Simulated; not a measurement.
# Ta4Hf6Ga6, r2SCAN: a self-consistent calculation at fixed positions

Program: an electronic-structure code (development build), plane waves with its own PAW datasets. The cell is a slab in vacuum. It was generated, and needn't be a real material.

## Input

Lengths are in Å, energies in eV and positions fractional. Keys for the starting density, mixing and convergence are left out.

```yaml
crystal:
  lattice:
    - [7.905185, 0.0, 0.0]
    - [-0.015694, -5.552105, 0.0]
    - [0.0, 0.0, 14.633803]
  atoms:
    - { symbol: Ta, position: [0.746741, 0.938915, 0.38152] }
    - { symbol: Ta, position: [0.739324, 0.481044, 0.077052] }
    - { symbol: Ta, position: [0.744547, 0.983129, 0.077321] }
    - { symbol: Ta, position: [0.718121, 0.405284, 0.378004] }
    - { symbol: Hf, position: [0.381531, 0.199123, 0.122383] }
    - { symbol: Hf, position: [0.482811, 0.699987, 0.218734] }
    - { symbol: Hf, position: [0.345621, 0.239852, 0.341453] }
    - { symbol: Hf, position: [0.119234, 0.662965, 0.339336] }
    - { symbol: Hf, position: [0.990665, 0.22701, 0.23891] }
    - { symbol: Hf, position: [0.119343, 0.744776, 0.110955] }
    - { symbol: Ga, position: [0.037507, 0.182879, 0.41587] }
    - { symbol: Ga, position: [0.861415, 0.749245, 0.209662] }
    - { symbol: Ga, position: [0.065256, 0.259242, 0.05952] }
    - { symbol: Ga, position: [0.442909, 0.74369, 0.042669] }
    - { symbol: Ga, position: [0.645874, 0.221553, 0.237646] }
    - { symbol: Ga, position: [0.428346, 0.663443, 0.405485] }
kpoints:
  mp_grid: { grid: [3, 3, 1], shift: [0.0, 0.5, 0.0] }
magnetization:
  spin_polarized: false
scf:
  occupations: { method: gaussian, width: 0.1003 }
  lower_state_search: "off"
hamiltonian:
  pseudopotentials: { kind: paw }
  xc: r2scan
basis:
  ecutwfc: 500
```

## Result

- Free energy: -156909.8397 eV per cell, -9806.8650 eV per atom (its zero depends on the PAW datasets)
- Energy extrapolated to zero smearing: -156909.8125 eV per cell
- Valence electrons: 286
- k-points at the start of the run: 5
- Spin: not polarised

Electrons near each atom are the smooth valence density's integral over a sphere (radii in Å: Ta 1.40, Hf 1.40, Ga 1.40). The spheres may overlap, only waves up to 11 Å⁻¹ are summed, and the values aren't ionic charges.

| Atom | Electrons |
|---|---|
| Ta 1 | 11.08 |
| Ta 2 | 11.09 |
| Ta 3 | 11.16 |
| Ta 4 | 11.24 |
| Hf 5 | 23.87 |
| Hf 6 | 23.89 |
| Hf 7 | 23.93 |
| Hf 8 | 23.87 |
| Hf 9 | 23.97 |
| Hf 10 | 23.87 |
| Ga 11 | 12.18 |
| Ga 12 | 12.58 |
| Ga 13 | 12.18 |
| Ga 14 | 12.20 |
| Ga 15 | 12.68 |
| Ga 16 | 12.26 |

Long-wave Fourier components of the smooth valence density, as its integral over the cell times exp(-iG·r), in electrons:

| h k l | d, Å | Re | Im |
|---|---|---|---|
| 0 0 1 | 14.634 | 27.9 | -203 |
| 1 0 0 | 7.905 | 1.40 | -22.8 |
| 0 0 2 | 7.317 | -39.9 | -13.1 |
| 1 0 1 | 6.955 | -19.6 | -1.96 |
| 1 0 -1 | 6.955 | 12.2 | 1.64 |
| 0 1 0 | 5.552 | -7.09 | -5.68 |
| 1 0 2 | 5.370 | 2.48 | 1.59 |
| 1 0 -2 | 5.370 | -5.13 | -5.56 |
| 0 1 1 | 5.191 | 1.19 | 17.5 |
| 0 1 -1 | 5.191 | 14.7 | 4.31 |
| 0 0 3 | 4.878 | 20.6 | -56.9 |
| 1 -1 0 | 4.550 | 2.73 | 16.9 |
| 1 1 0 | 4.537 | 7.31 | -1.41 |
| 0 1 2 | 4.423 | 17.2 | -5.69 |

This state isn't known to be the ground state.
